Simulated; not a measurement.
# ZnP2K4, PBE: a self-consistent calculation at fixed positions

Program: an electronic-structure code (development build), plane waves with its own PAW datasets. The cell is a slab in vacuum. It was generated, and needn't be a real material.

## Input

Lengths are in Å, energies in eV and positions fractional. Keys for the starting density, mixing and convergence are left out.

```yaml
crystal:
  lattice:
    - [5.318524, 0.0, 0.0]
    - [-2.258787, 4.723286, 0.0]
    - [0.0, 0.0, 20.638263]
  atoms:
    - { symbol: Zn, position: [0.888965, 0.101851, 0.13449] }
    - { symbol: P, position: [0.877165, 0.095549, 0.035309] }
    - { symbol: P, position: [0.937888, 0.145106, 0.236497] }
    - { symbol: K, position: [0.563199, 0.447868, 0.046549] }
    - { symbol: K, position: [0.220789, 0.802649, 0.208338] }
    - { symbol: K, position: [0.602556, 0.452261, 0.290092] }
    - { symbol: K, position: [0.930652, 0.135308, 0.399328] }
kpoints:
  mp_grid: { grid: [4, 4, 1], shift: [0.5, 0.5, 0.0] }
magnetization:
  spin_polarized: false
scf:
  occupations: { method: fermi_dirac }
  lower_state_search: "off"
hamiltonian:
  pseudopotentials: { kind: paw }
  xc: pbe
basis:
  ecutwfc: 420
```

## Result

- Free energy: -10981.7075 eV per cell, -1568.8154 eV per atom (its zero depends on the PAW datasets)
- Energy extrapolated to zero smearing: -10981.6113 eV per cell
- Valence electrons: 58
- k-points at the start of the run: 8
- Spin: not polarised

Electrons near each atom are the smooth valence density's integral over a sphere (radii in Å: Zn 1.40, P 1.39, K 1.40). The spheres may overlap, only waves up to 11 Å⁻¹ are summed, and the values aren't ionic charges.

| Atom | Electrons |
|---|---|
| Zn 1 | 11.78 |
| P 2 | 4.48 |
| P 3 | 4.58 |
| K 4 | 7.86 |
| K 5 | 7.90 |
| K 6 | 7.86 |
| K 7 | 7.81 |

Long-wave Fourier components of the smooth valence density, as its integral over the cell times exp(-iG·r), in electrons:

| h k l | d, Å | Re | Im |
|---|---|---|---|
| 0 0 1 | 20.638 | 14.7 | -39.7 |
| 0 0 2 | 10.319 | -6.93 | -11.1 |
| 0 0 3 | 6.879 | 0.57 | -6.79 |
| 0 0 4 | 5.160 | 0.24 | -1.62 |
| 1 0 0 | 4.798 | 9.41 | 13.3 |
| 0 1 0 | 4.723 | 7.07 | -13.6 |
| 1 0 1 | 4.673 | 5.43 | -3.14 |
| 1 0 -1 | 4.673 | -7.95 | 11.7 |
| 0 1 1 | 4.604 | -6.16 | -7.55 |
| 0 1 -1 | 4.604 | 7.99 | 3.50 |
| 1 -1 0 | 4.464 | 8.70 | 9.63 |
| 1 -1 1 | 4.363 | 8.35 | -2.28 |
| 1 -1 -1 | 4.363 | -2.41 | 4.58 |
| 1 0 2 | 4.351 | -0.41 | 1.81 |

This state isn't known to be the ground state.
